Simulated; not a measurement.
# NNiLi, r2SCAN: a self-consistent calculation at fixed positions

Program: an electronic-structure code (development build), plane waves with its own PAW datasets. The cell is a known structure type with other elements put in, at an estimated volume. It was generated, and needn't be a real material.

## Input

Lengths are in Å, energies in eV and positions fractional. Keys for the starting density, mixing and convergence are left out.

```yaml
crystal:
  lattice:
    - [0.0, 2.364382, 2.364382]
    - [2.364382, 0.0, 2.364382]
    - [2.364382, 2.364382, 0.0]
  atoms:
    - { symbol: "N", position: [0.0, 0.0, 0.0] }
    - { symbol: Ni, position: [0.75, 0.75, 0.75] }
    - { symbol: Li, position: [0.25, 0.25, 0.25] }
kpoints:
  mp_grid: { grid: [7, 7, 7], shift: [0.0, 0.0, 0.0] }
magnetization:
  spin_polarized: false
scf:
  occupations: { method: fermi_dirac }
  lower_state_search: "off"
hamiltonian:
  pseudopotentials: { kind: paw }
  xc: r2scan
basis:
  ecutwfc: 500
```

## Result

- Free energy: -6435.2356 eV per cell, -2145.0785 eV per atom (its zero depends on the PAW datasets)
- Energy extrapolated to zero smearing: -6435.1938 eV per cell
- Valence electrons: 26
- k-points at the start of the run: 20
- Spin: not polarised

Electrons near each atom are the smooth valence density's integral over a sphere (radii in Å: N 1.02, Ni 1.38, Li 1.40). The spheres may overlap, only waves up to 11 Å⁻¹ are summed, and the values aren't ionic charges.

| Atom | Electrons |
|---|---|
| N 1 | 4.87 |
| Ni 2 | 18.02 |
| Li 3 | 4.05 |

Long-wave Fourier components of the smooth valence density, as the integral over the cell of the density times exp(-iG·r), in electrons:

| h k l | d, Å | Re | Im |
|---|---|---|---|
| 0 0 1 | 2.730 | 3.14 | 11.1 |
| 0 1 0 | 2.730 | 3.14 | 11.1 |
| 1 0 0 | 2.730 | 3.14 | 11.1 |
| 1 1 1 | 2.730 | 3.14 | -11.1 |
| 0 1 1 | 2.364 | -10.9 | 0.00 |
| 1 0 1 | 2.364 | -10.9 | 0.00 |
| 1 1 0 | 2.364 | -10.9 | 0.00 |
| 0 1 -1 | 1.672 | 11.6 | 0.00 |
| 1 0 -1 | 1.672 | 11.6 | 0.00 |
| 1 1 2 | 1.672 | 11.6 | 0.00 |
| 1 2 1 | 1.672 | 11.6 | 0.00 |
| 1 -1 0 | 1.672 | 11.6 | 0.00 |
| 2 1 1 | 1.672 | 11.6 | 0.00 |
| 0 1 2 | 1.426 | 0.81 | -6.20 |

This state isn't known to be the ground state. Spin polarisation was switched off, and a magnetic state may lie much lower.
